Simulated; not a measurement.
# Hg4Sr4Ca4, RPBE: a self-consistent calculation at fixed positions

Program: an electronic-structure code (development build), plane waves with its own PAW datasets. The cell is a known structure type with other elements put in, then strained and with its atoms displaced. It was generated, and needn't be a real material.

## Input

Lengths are in Å, energies in eV and positions fractional. Keys for the starting density, mixing and convergence are left out.

```yaml
crystal:
  lattice:
    - [8.217693, -0.004971, 0.000701]
    - [-0.003032, 4.992236, -0.025566]
    - [0.000803, -0.047989, 9.351197]
  atoms:
    - { symbol: Hg, position: [0.261616, 0.272746, 0.389023] }
    - { symbol: Hg, position: [0.229417, 0.762238, 0.872922] }
    - { symbol: Hg, position: [0.781228, 0.230775, 0.103267] }
    - { symbol: Hg, position: [0.737991, 0.751862, 0.593997] }
    - { symbol: Sr, position: [0.031066, 0.226857, 0.678138] }
    - { symbol: Sr, position: [0.463522, 0.747259, 0.171581] }
    - { symbol: Sr, position: [0.545528, 0.295268, 0.818805] }
    - { symbol: Sr, position: [0.959946, 0.745514, 0.326793] }
    - { symbol: Ca, position: [0.15238, 0.252131, 0.047614] }
    - { symbol: Ca, position: [0.336891, 0.74038, 0.567924] }
    - { symbol: Ca, position: [0.643459, 0.244209, 0.4181] }
    - { symbol: Ca, position: [0.838756, 0.75906, 0.912854] }
kpoints:
  mp_grid: { grid: [3, 4, 2], shift: [0.0, 0.5, 0.5] }
magnetization:
  spin_polarized: false
scf:
  occupations: { method: fermi_dirac }
  lower_state_search: "off"
hamiltonian:
  pseudopotentials: { kind: paw }
  xc: rpbe
basis:
  ecutwfc: 420
```

## Result

- Free energy: -76804.3289 eV per cell, -6400.3607 eV per atom (its zero depends on the PAW datasets)
- Energy extrapolated to zero smearing: -76804.0696 eV per cell
- Valence electrons: 160
- k-points at the start of the run: 12
- Spin: not polarised

Electrons near each atom are the smooth valence density's integral over a sphere (radii in Å: Hg 1.40, Sr 1.40, Ca 1.40). The spheres may overlap, only waves up to 11 Å⁻¹ are summed, and the values aren't ionic charges.

| Atom | Electrons |
|---|---|
| Hg 1 | 18.65 |
| Hg 2 | 18.67 |
| Hg 3 | 18.66 |
| Hg 4 | 18.67 |
| Sr 5 | 8.04 |
| Sr 6 | 8.01 |
| Sr 7 | 8.02 |
| Sr 8 | 8.02 |
| Ca 9 | 8.45 |
| Ca 10 | 8.47 |
| Ca 11 | 8.46 |
| Ca 12 | 8.47 |

Long-wave Fourier components of the smooth valence density, as its integral over the cell times exp(-iG·r), in electrons:

| h k l | d, Å | Re | Im |
|---|---|---|---|
| 0 0 1 | 9.351 | -1.77 | 2.26 |
| 1 0 0 | 8.218 | 3.13 | 0.41 |
| 1 0 1 | 6.173 | 11.4 | 2.00 |
| 1 0 -1 | 6.172 | 7.60 | -0.77 |
| 0 1 0 | 4.992 | -0.01 | 0.56 |
| 0 0 2 | 4.675 | 15.0 | 4.55 |
| 0 1 -1 | 4.423 | 32.5 | -4.12 |
| 0 1 1 | 4.385 | -25.9 | -2.77 |
| 1 -1 0 | 4.269 | 3.64 | 4.44 |
| 1 1 0 | 4.264 | 3.28 | 2.34 |
| 2 0 0 | 4.109 | -47.8 | 1.05 |
| 1 0 2 | 4.064 | 37.3 | 3.79 |
| 1 0 -2 | 4.064 | -36.2 | 4.28 |
| 1 -1 1 | 3.896 | -22.9 | 1.53 |

This state isn't known to be the ground state.
